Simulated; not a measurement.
# Cu4As4S4, PBE: a self-consistent calculation at fixed positions

Program: an electronic-structure code (development build), plane waves with its own PAW datasets. The cell matches entry 2217766 of the Crystallography Open Database, at 0.962 times its volume per atom.

## Input

Lengths are in Å, energies in eV and positions fractional. Keys for the starting density, mixing and convergence are left out.

```yaml
crystal:
  lattice:
    - [11.20148361, 0.0, 0.0]
    - [0.0, 3.70516687, 0.0]
    - [0.0, 0.0, 5.38306954]
  atoms:
    - { symbol: Cu, position: [0.17454, 0.25, 0.06264] }
    - { symbol: Cu, position: [0.32546, 0.75, 0.56264] }
    - { symbol: Cu, position: [0.67454, 0.25, 0.43736] }
    - { symbol: Cu, position: [0.82546, 0.75, 0.93736] }
    - { symbol: As, position: [0.01373, 0.25, 0.35177] }
    - { symbol: As, position: [0.48627, 0.75, 0.85177] }
    - { symbol: As, position: [0.51373, 0.25, 0.14823] }
    - { symbol: As, position: [0.98627, 0.75, 0.64823] }
    - { symbol: S, position: [0.16576, 0.75, 0.8196] }
    - { symbol: S, position: [0.33424, 0.25, 0.3196] }
    - { symbol: S, position: [0.66576, 0.75, 0.6804] }
    - { symbol: S, position: [0.83424, 0.25, 0.1804] }
kpoints:
  mp_grid: { grid: [2, 5, 4], shift: [0.5, 0.5, 0.5] }
magnetization:
  spin_polarized: true
scf:
  occupations: { method: gaussian, width: 0.2837 }
hamiltonian:
  pseudopotentials: { kind: paw }
  xc: pbe
basis:
  ecutwfc: 420
```

## Result

- Free energy: -49535.3512 eV per cell, -4127.9459 eV per atom (its zero depends on the PAW datasets)
- Energy extrapolated to zero smearing: -49535.3449 eV per cell
- Valence electrons: 160
- k-points at the start of the run: 6
- Spin: collinear, with every site's spin moment under 0.01 μB

Electrons near each atom are the smooth valence density's integral over a sphere (radii in Å: Cu 1.40, As 1.40, S 1.32). The spheres may overlap, only waves up to 11 Å⁻¹ are summed, and the values aren't ionic charges.

| Atom | Electrons |
|---|---|
| Cu 1 | 18.87 |
| Cu 2 | 18.87 |
| Cu 3 | 18.87 |
| Cu 4 | 18.87 |
| As 5 | 14.25 |
| As 6 | 14.25 |
| As 7 | 14.25 |
| As 8 | 14.25 |
| S 9 | 5.56 |
| S 10 | 5.56 |
| S 11 | 5.56 |
| S 12 | 5.56 |

Long-wave Fourier components of the smooth valence density, as its integral over the cell times exp(-iG·r), in electrons:

| h k l | d, Å | Re | Im |
|---|---|---|---|
| 2 0 0 | 5.601 | 1.51 | 0.00 |
| 1 0 1 | 4.852 | 2.62 | 0.00 |
| 1 0 -1 | 4.852 | 2.62 | 0.00 |
| 2 0 1 | 3.881 | -14.9 | 0.00 |
| 2 0 -1 | 3.881 | 14.9 | 0.00 |
| 2 1 0 | 3.090 | -45.5 | 0.00 |
| 2 -1 0 | 3.090 | 45.5 | 0.00 |
| 3 0 1 | 3.068 | -81.9 | 0.00 |
| 3 0 -1 | 3.068 | -81.9 | 0.00 |
| 0 1 1 | 3.052 | -64.7 | 0.00 |
| 0 1 -1 | 3.052 | 64.7 | 0.00 |
| 1 1 1 | 2.945 | -41.8 | 0.00 |
| 1 1 -1 | 2.945 | -41.8 | 0.00 |
| 1 -1 1 | 2.945 | 41.8 | 0.00 |

This state isn't known to be the ground state.
